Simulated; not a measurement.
# CCl4, PBE: a self-consistent calculation at fixed positions

Program: an electronic-structure code (development build), plane waves with its own PAW datasets. The system is an isolated atom, molecule or cluster in a periodic box.

## Input

Lengths are in Å, energies in eV and positions fractional. Keys for the starting density, mixing and convergence are left out.

```yaml
crystal:
  lattice:
    - [11.859789, 0.0, 0.0]
    - [0.0, 11.934701, 0.0]
    - [0.0, 0.0, 12.030123]
  atoms:
    - { symbol: C, position: [0.457076285, 0.536484162, 0.507496011] }
    - { symbol: Cl, position: [0.404005829, 0.614437708, 0.617495948] }
    - { symbol: Cl, position: [0.3879977, 0.580988848, 0.382504052] }
    - { symbol: Cl, position: [0.6120023, 0.5574631, 0.493793207] }
    - { symbol: Cl, position: [0.437986744, 0.385562292, 0.527243375] }
kpoints:
  mp_grid: { grid: [1, 1, 1], shift: [0.0, 0.0, 0.0] }
magnetization:
  spin_polarized: false
scf:
  occupations: { method: fermi_dirac, width: 0.0426 }
  lower_state_search: "off"
hamiltonian:
  pseudopotentials: { kind: paw }
  xc: pbe
basis:
  ecutwfc: 420
```

## Result

- Free energy: -4569.5090 eV per cell, -913.9018 eV per atom (its zero depends on the PAW datasets)
- Energy extrapolated to zero smearing: -4569.5090 eV per cell
- Valence electrons: 32
- k-points at the start of the run: 1
- Spin: not polarised

Electrons near each atom are the smooth valence density's integral over a sphere (radii in Å: C 1.06, Cl 1.28). The spheres may overlap, only waves up to 11 Å⁻¹ are summed, and the values aren't ionic charges.

| Atom | Electrons |
|---|---|
| C 1 | 4.03 |
| Cl 2 | 6.36 |
| Cl 3 | 6.30 |
| Cl 4 | 6.23 |
| Cl 5 | 6.26 |

Long-wave Fourier components of the smooth valence density, as its integral over the cell times exp(-iG·r), in electrons:

| h k l | d, Å | Re | Im |
|---|---|---|---|
| 0 0 1 | 12.030 | -27.0 | 1.04 |
| 0 1 0 | 11.935 | -25.9 | 6.44 |
| 1 0 0 | 11.860 | -25.5 | -7.28 |
| 0 1 1 | 8.473 | 22.0 | -4.59 |
| 0 1 -1 | 8.473 | 21.9 | -4.12 |
| 1 0 1 | 8.446 | 21.9 | 3.74 |
| 1 0 -1 | 8.446 | 21.4 | 6.17 |
| 1 1 0 | 8.412 | 22.1 | 0.76 |
| 1 -1 0 | 8.412 | 19.1 | 9.66 |
| 1 1 1 | 6.894 | -17.9 | 0.01 |
| 1 1 -1 | 6.894 | -18.1 | -1.08 |
| 1 -1 1 | 6.894 | -17.1 | -5.82 |
| 1 -1 -1 | 6.894 | -17.2 | -6.77 |
| 0 0 2 | 6.015 | 15.7 | -1.78 |

This state isn't known to be the ground state.
